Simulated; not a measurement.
# Bi2Te2S, a composed functional: a self-consistent calculation at fixed positions

Program: an electronic-structure code (development build), plane waves with its own PAW datasets. The cell is strained, with displaced atoms. It was generated, and needn't be a real material.

## Input

Lengths are in Å, energies in eV and positions fractional. Keys for the starting density, mixing and convergence are left out.

```yaml
crystal:
  lattice:
    - [4.406086, 0.030401, 0.047335]
    - [-2.176716, 3.706603, 0.003067]
    - [-2.083724, 1.297493, 10.274572]
  atoms:
    - { symbol: Bi, position: [0.151962, 0.93576, 0.323073] }
    - { symbol: Bi, position: [0.951376, 0.136369, 0.679918] }
    - { symbol: Te, position: [0.693049, 0.265812, 0.121989] }
    - { symbol: Te, position: [0.330488, 0.737775, 0.855495] }
    - { symbol: S, position: [0.456865, 0.453625, 0.525775] }
kpoints:
  mp_grid: { grid: [3, 3, 1], shift: [0, 0, 0] }
magnetization:
  spin_polarized: false
scf:
  occupations: { method: fermi_dirac }
hamiltonian:
  pseudopotentials: { kind: paw }
  xc:
    exchange: hjs_pbesol
    correlation: pbesol
    exx: { coeff: 0.225, omega: 0.214 }
basis:
  ecutwfc: 420
```

## Result

The hybrid ran on the mesh above. Its free energy and density were then corrected to a 5×5×2 mesh, by adding the change that a PBEsol run showed between the two meshes.

- Free energy: -39301.4501 eV per cell, -7860.2900 eV per atom (its zero depends on the PAW datasets)
- Valence electrons: 68
- k-points at the start of the run: 5
- Spin: not polarised

Electrons near each atom are the smooth valence density's integral over a sphere (radii in Å: Bi 1.40, Te 1.40, S 1.32). The spheres may overlap, only waves up to 11 Å⁻¹ are summed, and the values aren't ionic charges.

| Atom | Electrons |
|---|---|
| Bi 1 | 12.54 |
| Bi 2 | 12.65 |
| Te 3 | 13.93 |
| Te 4 | 14.03 |
| S 5 | 5.19 |

Long-wave Fourier components of the smooth valence density, as its integral over the cell times exp(-iG·r), in electrons:

| h k l | d, Å | Re | Im |
|---|---|---|---|
| 0 0 1 | 10.287 | 2.57 | 2.47 |
| 0 0 2 | 5.143 | -12.8 | -1.59 |
| 1 0 0 | 3.797 | 2.00 | -5.25 |
| 1 -1 -1 | 3.735 | 5.62 | -1.07 |
| 0 1 0 | 3.688 | 9.59 | -4.33 |
| 1 0 -1 | 3.680 | -14.3 | 3.41 |
| 1 -1 0 | 3.670 | -9.75 | 0.61 |
| 0 1 1 | 3.629 | -10.6 | -1.28 |
| 1 0 1 | 3.454 | -3.33 | 5.48 |
| 0 0 3 | 3.429 | -2.10 | -2.52 |
| 1 -1 -2 | 3.371 | -1.52 | -0.18 |
| 0 1 -1 | 3.334 | 1.69 | 3.55 |
| 1 -1 1 | 3.232 | -38.4 | 2.15 |
| 1 0 -2 | 3.208 | -34.4 | 6.75 |

This state isn't known to be the ground state.
